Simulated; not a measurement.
# F6NiMn, r2SCAN: a self-consistent calculation at fixed positions

Program: an electronic-structure code (development build), plane waves with its own PAW datasets. The cell is a known structure type with other elements put in, at an estimated volume. It was generated, and needn't be a real material.

## Input

Lengths are in Å, energies in eV and positions fractional. Keys for the starting density, mixing and convergence are left out.

```yaml
crystal:
  lattice:
    - [0.0, 3.98020111, 3.98020111]
    - [3.98020111, 0.0, 3.98020111]
    - [3.98020111, 3.98020111, 0.0]
  atoms:
    - { symbol: F, position: [0.24575, 0.75425, 0.24575] }
    - { symbol: F, position: [0.24575, 0.75425, 0.75425] }
    - { symbol: F, position: [0.75425, 0.24575, 0.75425] }
    - { symbol: F, position: [0.75425, 0.24575, 0.24575] }
    - { symbol: F, position: [0.24575, 0.24575, 0.75425] }
    - { symbol: F, position: [0.75425, 0.75425, 0.24575] }
    - { symbol: Ni, position: [0.0, 0.0, 0.0] }
    - { symbol: Mn, position: [0.5, 0.5, 0.5] }
kpoints:
  mp_grid: { grid: [4, 4, 4], shift: [0.0, 0.0, 0.0] }
magnetization:
  spin_polarized: false
scf:
  occupations: { method: fermi_dirac, width: 0.048 }
  lower_state_search: "off"
hamiltonian:
  pseudopotentials: { kind: paw }
  xc: r2scan
basis:
  ecutwfc: 500
```

## Result

- Free energy: -14603.9630 eV per cell, -1825.4954 eV per atom (its zero depends on the PAW datasets)
- Energy extrapolated to zero smearing: -14603.8403 eV per cell
- Valence electrons: 75
- k-points at the start of the run: 8
- Spin: not polarised

Electrons near each atom are the smooth valence density's integral over a sphere (radii in Å: F 0.96, Ni 1.38, Mn 1.40). The spheres may overlap, only waves up to 11 Å⁻¹ are summed, and the values aren't ionic charges.

| Atom | Electrons |
|---|---|
| F 1 | 6.67 |
| F 2 | 6.67 |
| F 3 | 6.67 |
| F 4 | 6.67 |
| F 5 | 6.67 |
| F 6 | 6.67 |
| Ni 7 | 17.68 |
| Mn 8 | 14.27 |

Long-wave Fourier components of the smooth valence density, as the integral over the cell of the density times exp(-iG·r), in electrons:

| h k l | d, Å | Re | Im |
|---|---|---|---|
| 0 0 1 | 4.596 | 4.22 | 0.00 |
| 0 1 0 | 4.596 | 4.22 | 0.00 |
| 1 0 0 | 4.596 | 4.22 | 0.00 |
| 1 1 1 | 4.596 | 4.22 | 0.00 |
| 0 1 1 | 3.980 | 38.4 | 0.00 |
| 1 0 1 | 3.980 | 38.4 | 0.00 |
| 1 1 0 | 3.980 | 38.4 | 0.00 |
| 0 1 -1 | 2.814 | 12.1 | 0.00 |
| 1 0 -1 | 2.814 | 12.1 | 0.00 |
| 1 1 2 | 2.814 | 12.1 | 0.00 |
| 1 -1 0 | 2.814 | 12.1 | 0.00 |
| 1 2 1 | 2.814 | 12.1 | 0.00 |
| 2 1 1 | 2.814 | 12.1 | 0.00 |
| 0 1 2 | 2.400 | 2.86 | 0.00 |

This state isn't known to be the ground state. Spin polarisation was switched off, and a magnetic state may lie much lower.
